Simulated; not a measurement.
# MoZnSr2F6, r2SCAN: a self-consistent calculation at fixed positions

Program: an electronic-structure code (development build), plane waves with its own PAW datasets. The cell is a known structure type with other elements put in, at an estimated volume. It was generated, and needn't be a real material.

## Input

Lengths are in Å, energies in eV and positions fractional. Keys for the starting density, mixing and convergence are left out.

```yaml
crystal:
  lattice:
    - [0.0, 4.12555497, 4.12555497]
    - [4.12555497, 0.0, 4.12555497]
    - [4.12555497, 4.12555497, 0.0]
  atoms:
    - { symbol: Mo, position: [0.0, 0.0, 0.0] }
    - { symbol: Zn, position: [0.5, 0.5, 0.5] }
    - { symbol: Sr, position: [0.25, 0.25, 0.25] }
    - { symbol: Sr, position: [0.75, 0.75, 0.75] }
    - { symbol: F, position: [0.75, 0.25, 0.25] }
    - { symbol: F, position: [0.25, 0.75, 0.25] }
    - { symbol: F, position: [0.25, 0.75, 0.75] }
    - { symbol: F, position: [0.75, 0.25, 0.75] }
    - { symbol: F, position: [0.25, 0.25, 0.75] }
    - { symbol: F, position: [0.75, 0.75, 0.25] }
kpoints:
  mp_grid: { grid: [4, 4, 4], shift: [0.0, 0.0, 0.0] }
magnetization:
  spin_polarized: false
scf:
  occupations: { method: fermi_dirac }
  lower_state_search: "off"
hamiltonian:
  pseudopotentials: { kind: paw }
  xc: r2scan
basis:
  ecutwfc: 500
```

## Result

- Free energy: -20266.2172 eV per cell, -2026.6217 eV per atom (its zero depends on the PAW datasets)
- Energy extrapolated to zero smearing: -20266.0370 eV per cell
- Valence electrons: 88
- k-points at the start of the run: 8
- Spin: not polarised

Electrons near each atom are the smooth valence density's integral over a sphere (radii in Å: Mo 1.40, Zn 1.40, Sr 1.40, F 0.96). The spheres may overlap, only waves up to 11 Å⁻¹ are summed, and the values aren't ionic charges.

| Atom | Electrons |
|---|---|
| Mo 1 | 13.22 |
| Zn 2 | 11.58 |
| Sr 3 | 7.96 |
| Sr 4 | 7.96 |
| F 5 | 6.78 |
| F 6 | 6.78 |
| F 7 | 6.78 |
| F 8 | 6.78 |
| F 9 | 6.78 |
| F 10 | 6.78 |

Long-wave Fourier components of the smooth valence density, as its integral over the cell times exp(-iG·r), in electrons:

| h k l | d, Å | Re | Im |
|---|---|---|---|
| 0 0 1 | 4.764 | 0.77 | 0.00 |
| 0 1 0 | 4.764 | 0.77 | 0.00 |
| 1 0 0 | 4.764 | 0.77 | 0.00 |
| 1 1 1 | 4.764 | 0.77 | 0.00 |
| 0 1 1 | 4.126 | 19.8 | 0.00 |
| 1 0 1 | 4.126 | 19.8 | 0.00 |
| 1 1 0 | 4.126 | 19.8 | 0.00 |
| 0 1 -1 | 2.917 | 14.1 | 0.00 |
| 1 0 -1 | 2.917 | 14.1 | 0.00 |
| 1 1 2 | 2.917 | 14.1 | 0.00 |
| 1 -1 0 | 2.917 | 14.1 | 0.00 |
| 1 2 1 | 2.917 | 14.1 | 0.00 |
| 2 1 1 | 2.917 | 14.1 | 0.00 |
| 1 1 -1 | 2.488 | -1.26 | 0.00 |

This state isn't known to be the ground state.
